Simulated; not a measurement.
# Hf2Te2Ge2, r2SCAN: a self-consistent calculation at fixed positions

Program: an electronic-structure code (development build), plane waves with its own PAW datasets. The cell is strained, with displaced atoms. It was generated, and needn't be a real material.

## Input

Lengths are in Å, energies in eV and positions fractional. Keys for the starting density, mixing and convergence are left out.

```yaml
crystal:
  lattice:
    - [3.905319, -0.05742, -0.036543]
    - [-0.05742, 3.926879, 0.129677]
    - [-0.080262, 0.284819, 8.966801]
  atoms:
    - { symbol: Hf, position: [0.004604, 0.506825, 0.24144] }
    - { symbol: Hf, position: [0.517471, 0.995931, 0.762874] }
    - { symbol: Te, position: [0.004039, 0.495445, 0.617297] }
    - { symbol: Te, position: [0.494981, 0.984994, 0.392166] }
    - { symbol: Ge, position: [0.007152, 0.024171, 0.995388] }
    - { symbol: Ge, position: [0.482061, 0.506013, 0.996463] }
kpoints:
  mp_grid: { grid: [5, 5, 2], shift: [0.0, 0.5, 0.0] }
magnetization:
  spin_polarized: false
scf:
  occupations: { method: fermi_dirac, width: 0.0298 }
  lower_state_search: "off"
hamiltonian:
  pseudopotentials: { kind: paw }
  xc: r2scan
basis:
  ecutwfc: 500
```

## Result

- Free energy: -54065.3948 eV per cell, -9010.8991 eV per atom (its zero depends on the PAW datasets)
- Energy extrapolated to zero smearing: -54065.3944 eV per cell
- Valence electrons: 112
- k-points at the start of the run: 26
- Spin: not polarised

Electrons near each atom are the smooth valence density's integral over a sphere (radii in Å: Hf 1.40, Te 1.40, Ge 1.40). The spheres may overlap, only waves up to 11 Å⁻¹ are summed, and the values aren't ionic charges.

| Atom | Electrons |
|---|---|
| Hf 1 | 23.73 |
| Hf 2 | 23.81 |
| Te 3 | 14.23 |
| Te 4 | 14.20 |
| Ge 5 | 13.02 |
| Ge 6 | 13.03 |

Long-wave Fourier components of the smooth valence density, as its integral over the cell times exp(-iG·r), in electrons:

| h k l | d, Å | Re | Im |
|---|---|---|---|
| 0 0 1 | 8.951 | 7.31 | 1.31 |
| 0 0 2 | 4.476 | -14.9 | 2.10 |
| 0 1 0 | 3.920 | -0.13 | 0.86 |
| 1 0 0 | 3.904 | 0.15 | -0.76 |
| 0 1 1 | 3.679 | 1.27 | 22.9 |
| 1 0 -1 | 3.601 | 2.61 | 23.1 |
| 1 0 1 | 3.556 | -2.70 | -25.0 |
| 0 1 -1 | 3.509 | -1.17 | -25.7 |
| 0 1 2 | 3.047 | 0.01 | 21.6 |
| 0 0 3 | 2.984 | 21.9 | 0.88 |
| 1 0 -2 | 2.967 | -1.01 | 20.0 |
| 1 0 2 | 2.918 | -1.47 | -25.5 |
| 0 1 -2 | 2.859 | 2.07 | -24.4 |
| 1 -1 0 | 2.806 | -32.1 | 5.45 |

This state isn't known to be the ground state.
